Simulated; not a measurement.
# O3TiLaMg2H6Au2, PBE: a self-consistent calculation at fixed positions

Program: an electronic-structure code (development build), plane waves with its own PAW datasets. The cell is a stack of two films. It was generated, and needn't be a real material.

## Input

Lengths are in Å, energies in eV and positions fractional. Keys for the starting density, mixing and convergence are left out.

```yaml
crystal:
  lattice:
    - [3.845565, 0.043996, -0.148237]
    - [-0.043996, -3.508786, -0.122826]
    - [-0.455422, 0.377353, 11.052251]
  atoms:
    - { symbol: O, position: [0.815338, 0.32953, 0.090692] }
    - { symbol: O, position: [0.332231, 0.839948, 0.089963] }
    - { symbol: O, position: [0.823224, 0.866133, 0.271542] }
    - { symbol: Ti, position: [0.825394, 0.850907, 0.084598] }
    - { symbol: La, position: [0.288904, 0.356986, 0.266583] }
    - { symbol: Mg, position: [0.789543, 0.143592, 0.446072] }
    - { symbol: Mg, position: [0.77534, 0.142317, 0.749628] }
    - { symbol: H, position: [0.284117, 0.643848, 0.447872] }
    - { symbol: H, position: [0.277335, 0.667433, 0.748149] }
    - { symbol: H, position: [0.284253, 0.138812, 0.596388] }
    - { symbol: H, position: [0.280465, 0.153301, 0.888679] }
    - { symbol: H, position: [0.815656, 0.64316, 0.604063] }
    - { symbol: H, position: [0.79957, 0.639617, 0.89901] }
    - { symbol: Au, position: [0.310203, 0.654384, 0.599237] }
    - { symbol: Au, position: [0.292464, 0.661221, 0.891079] }
kpoints:
  mp_grid: { grid: [5, 5, 2], shift: [0.0, 0.5, 0.5] }
magnetization:
  spin_polarized: false
scf:
  occupations: { method: fermi_dirac }
  lower_state_search: "off"
hamiltonian:
  pseudopotentials: { kind: paw }
  xc: pbe
basis:
  ecutwfc: 420
```

## Result

- Free energy: -40694.6045 eV per cell, -2712.9736 eV per atom (its zero depends on the PAW datasets)
- Energy extrapolated to zero smearing: -40694.5450 eV per cell
- Valence electrons: 105
- k-points at the start of the run: 25
- Spin: not polarised

Electrons near each atom are the smooth valence density's integral over a sphere (radii in Å: O 0.95, Ti 1.40, La 1.40, Mg 1.40, H 0.66, Au 1.40). The spheres may overlap, only waves up to 11 Å⁻¹ are summed, and the values aren't ionic charges.

| Atom | Electrons |
|---|---|
| O 1 | 5.93 |
| O 2 | 5.79 |
| O 3 | 5.70 |
| Ti 4 | 12.88 |
| La 5 | 8.41 |
| Mg 6 | 9.13 |
| Mg 7 | 8.82 |
| H 8 | 0.72 |
| H 9 | 0.82 |
| H 10 | 0.71 |
| H 11 | 0.72 |
| H 12 | 0.63 |
| H 13 | 0.66 |
| Au 14 | 18.41 |
| Au 15 | 18.34 |

Long-wave Fourier components of the smooth valence density, as its integral over the cell times exp(-iG·r), in electrons:

| h k l | d, Å | Re | Im |
|---|---|---|---|
| 0 0 1 | 11.006 | 7.21 | 3.57 |
| 0 0 2 | 5.503 | 3.85 | -9.14 |
| 1 0 0 | 3.835 | -1.48 | -5.88 |
| 1 0 -1 | 3.716 | -11.9 | 7.58 |
| 0 0 3 | 3.669 | -4.72 | 3.64 |
| 1 0 1 | 3.534 | 16.3 | -6.73 |
| 0 1 0 | 3.502 | -0.86 | 17.4 |
| 0 1 -1 | 3.407 | 7.77 | 18.4 |
| 1 0 -2 | 3.273 | -4.09 | -3.62 |
| 0 1 1 | 3.271 | -5.78 | 1.62 |
| 0 1 -2 | 3.053 | -10.0 | 9.98 |
| 1 0 2 | 3.033 | 1.29 | -4.09 |
| 0 1 2 | 2.864 | 4.52 | 7.10 |
| 1 0 -3 | 2.765 | -36.2 | 9.46 |

This state isn't known to be the ground state.
